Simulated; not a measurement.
# As2Li2Be2Al4Hg4, r2SCAN: a self-consistent calculation at fixed positions

Program: an electronic-structure code (development build), plane waves with its own PAW datasets. The cell is a stack of two films. It was generated, and needn't be a real material.

## Input

Lengths are in Å, energies in eV and positions fractional. Keys for the starting density, mixing and convergence are left out.

```yaml
crystal:
  lattice:
    - [6.225528, 0.155808, -0.189678]
    - [0.095625, 3.899006, 0.084409]
    - [-0.331288, 0.240212, 10.535702]
  atoms:
    - { symbol: As, position: [0.180994, 0.913483, 0.266432] }
    - { symbol: As, position: [0.63224, 0.418163, 0.095333] }
    - { symbol: Li, position: [0.757623, 0.916562, 0.264769] }
    - { symbol: Li, position: [0.055762, 0.38522, 0.091122] }
    - { symbol: Be, position: [0.40235, 0.919993, 0.085923] }
    - { symbol: Be, position: [0.404784, 0.394904, 0.269273] }
    - { symbol: Al, position: [0.539186, 0.499303, 0.458017] }
    - { symbol: Al, position: [0.529688, 0.980076, 0.758183] }
    - { symbol: Al, position: [0.031, 0.971038, 0.553032] }
    - { symbol: Al, position: [0.044612, 0.483767, 0.858033] }
    - { symbol: Hg, position: [0.915309, 0.493318, 0.459213] }
    - { symbol: Hg, position: [0.912609, 0.985607, 0.750801] }
    - { symbol: Hg, position: [0.412187, 0.981983, 0.558136] }
    - { symbol: Hg, position: [0.415499, 0.494086, 0.860418] }
kpoints:
  mp_grid: { grid: [3, 5, 2], shift: [0.0, 0.0, 0.0] }
magnetization:
  spin_polarized: false
scf:
  occupations: { method: fermi_dirac }
  lower_state_search: "off"
hamiltonian:
  pseudopotentials: { kind: paw }
  xc: r2scan
basis:
  ecutwfc: 500
```

## Result

- Free energy: -67791.3126 eV per cell, -4842.2366 eV per atom (its zero depends on the PAW datasets)
- Energy extrapolated to zero smearing: -67791.2316 eV per cell
- Valence electrons: 132
- k-points at the start of the run: 16
- Spin: not polarised

Electrons near each atom are the smooth valence density's integral over a sphere (radii in Å: As 1.40, Li 1.40, Be 1.31, Al 1.40, Hg 1.40). The spheres may overlap, only waves up to 11 Å⁻¹ are summed, and the values aren't ionic charges.

| Atom | Electrons |
|---|---|
| As 1 | 14.12 |
| As 2 | 14.15 |
| Li 3 | 2.71 |
| Li 4 | 2.73 |
| Be 5 | 1.61 |
| Be 6 | 1.92 |
| Al 7 | 2.63 |
| Al 8 | 2.93 |
| Al 9 | 3.03 |
| Al 10 | 2.52 |
| Hg 11 | 19.04 |
| Hg 12 | 19.12 |
| Hg 13 | 19.15 |
| Hg 14 | 19.01 |

Long-wave Fourier components of the smooth valence density, as its integral over the cell times exp(-iG·r), in electrons:

| h k l | d, Å | Re | Im |
|---|---|---|---|
| 0 0 1 | 10.512 | -13.4 | 11.1 |
| 1 0 0 | 6.210 | -3.37 | -2.38 |
| 1 0 -1 | 5.502 | -13.6 | 7.06 |
| 0 0 2 | 5.256 | -1.98 | 3.45 |
| 1 0 1 | 5.204 | -17.6 | -3.32 |
| 1 0 -2 | 4.144 | -22.1 | -3.25 |
| 0 1 0 | 3.892 | -0.06 | 1.88 |
| 1 0 2 | 3.892 | -7.01 | 14.7 |
| 0 1 1 | 3.707 | -18.2 | 0.62 |
| 0 1 -1 | 3.596 | -19.6 | -15.4 |
| 0 0 3 | 3.504 | -29.4 | -5.13 |
| 1 1 0 | 3.377 | 16.9 | -8.62 |
| 1 -1 0 | 3.224 | 1.43 | -17.3 |
| 1 1 1 | 3.221 | 13.1 | 20.4 |

This state isn't known to be the ground state.
